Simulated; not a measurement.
# I2NC5H3, PBE: a self-consistent calculation at fixed positions

Program: an electronic-structure code (development build), plane waves with its own PAW datasets. The cell comes from a database entry, at a slightly scaled volume.

## Input

Lengths are in Å, energies in eV and positions fractional. Keys for the starting density, mixing and convergence are left out.

```yaml
crystal:
  lattice:
    - [-3.427552, 0.0, 3.121264]
    - [3.427552, 0.0, 3.121264]
    - [0.0, 8.56951, 3.121264]
  atoms:
    - { symbol: I, position: [0.02609, 0.02609, 0.65822] }
    - { symbol: I, position: [0.68431, 0.68431, 0.34178] }
    - { symbol: "N", position: [0.7865, 0.7865, 0.0] }
    - { symbol: C, position: [0.7396, 0.7396, 0.8684] }
    - { symbol: C, position: [0.608, 0.608, 0.1316] }
    - { symbol: C, position: [0.5213, 0.5213, 0.858] }
    - { symbol: C, position: [0.3793, 0.3793, 0.142] }
    - { symbol: H, position: [0.493913, 0.493913, 0.747531] }
    - { symbol: H, position: [0.241444, 0.241444, 0.252469] }
    - { symbol: C, position: [0.342, 0.342, 0.0] }
    - { symbol: H, position: [0.169305, 0.169305, 0.0] }
kpoints:
  mp_grid: { grid: [4, 4, 2], shift: [0.0, 0.0, 0.5] }
magnetization:
  spin_polarized: false
scf:
  occupations: { method: fermi_dirac, width: 0.01 }
  lower_state_search: "off"
hamiltonian:
  pseudopotentials: { kind: paw }
  xc: pbe
basis:
  ecutwfc: 420
```

## Result

- Free energy: -16710.5045 eV per cell, -1519.1368 eV per atom (its zero depends on the PAW datasets)
- Energy extrapolated to zero smearing: -16710.5045 eV per cell
- Valence electrons: 62
- k-points at the start of the run: 10
- Spin: not polarised

Electrons near each atom are the smooth valence density's integral over a sphere (radii in Å: I 1.40, N 1.02, C 1.06, H 0.66). The spheres may overlap, only waves up to 11 Å⁻¹ are summed, and the values aren't ionic charges.

| Atom | Electrons |
|---|---|
| I 1 | 15.14 |
| I 2 | 15.14 |
| N 3 | 5.51 |
| C 4 | 4.64 |
| C 5 | 4.64 |
| C 6 | 4.70 |
| C 7 | 4.70 |
| H 8 | 0.88 |
| H 9 | 0.88 |
| C 10 | 4.70 |
| H 11 | 0.88 |

Long-wave Fourier components of the smooth valence density, as its integral over the cell times exp(-iG·r), in electrons:

| h k l | d, Å | Re | Im |
|---|---|---|---|
| 0 0 1 | 8.569 | 1.89 | 0.00 |
| 0 1 0 | 4.457 | -1.27 | 12.9 |
| 0 1 1 | 4.457 | -1.27 | 12.9 |
| 1 0 0 | 4.457 | -1.27 | 12.9 |
| 1 0 1 | 4.457 | -1.27 | 12.9 |
| 0 0 2 | 4.285 | -5.86 | 0.00 |
| 0 1 2 | 3.590 | -15.7 | -15.6 |
| 0 1 -1 | 3.590 | -15.7 | -15.6 |
| 1 0 2 | 3.590 | -15.7 | -15.6 |
| 1 0 -1 | 3.590 | -15.7 | -15.6 |
| 1 -1 0 | 3.428 | 40.9 | 0.00 |
| 1 -1 1 | 3.182 | 1.52 | 0.00 |
| 1 -1 -1 | 3.182 | 1.52 | 0.00 |
| 1 1 1 | 3.121 | -8.30 | 23.7 |

This state isn't known to be the ground state.
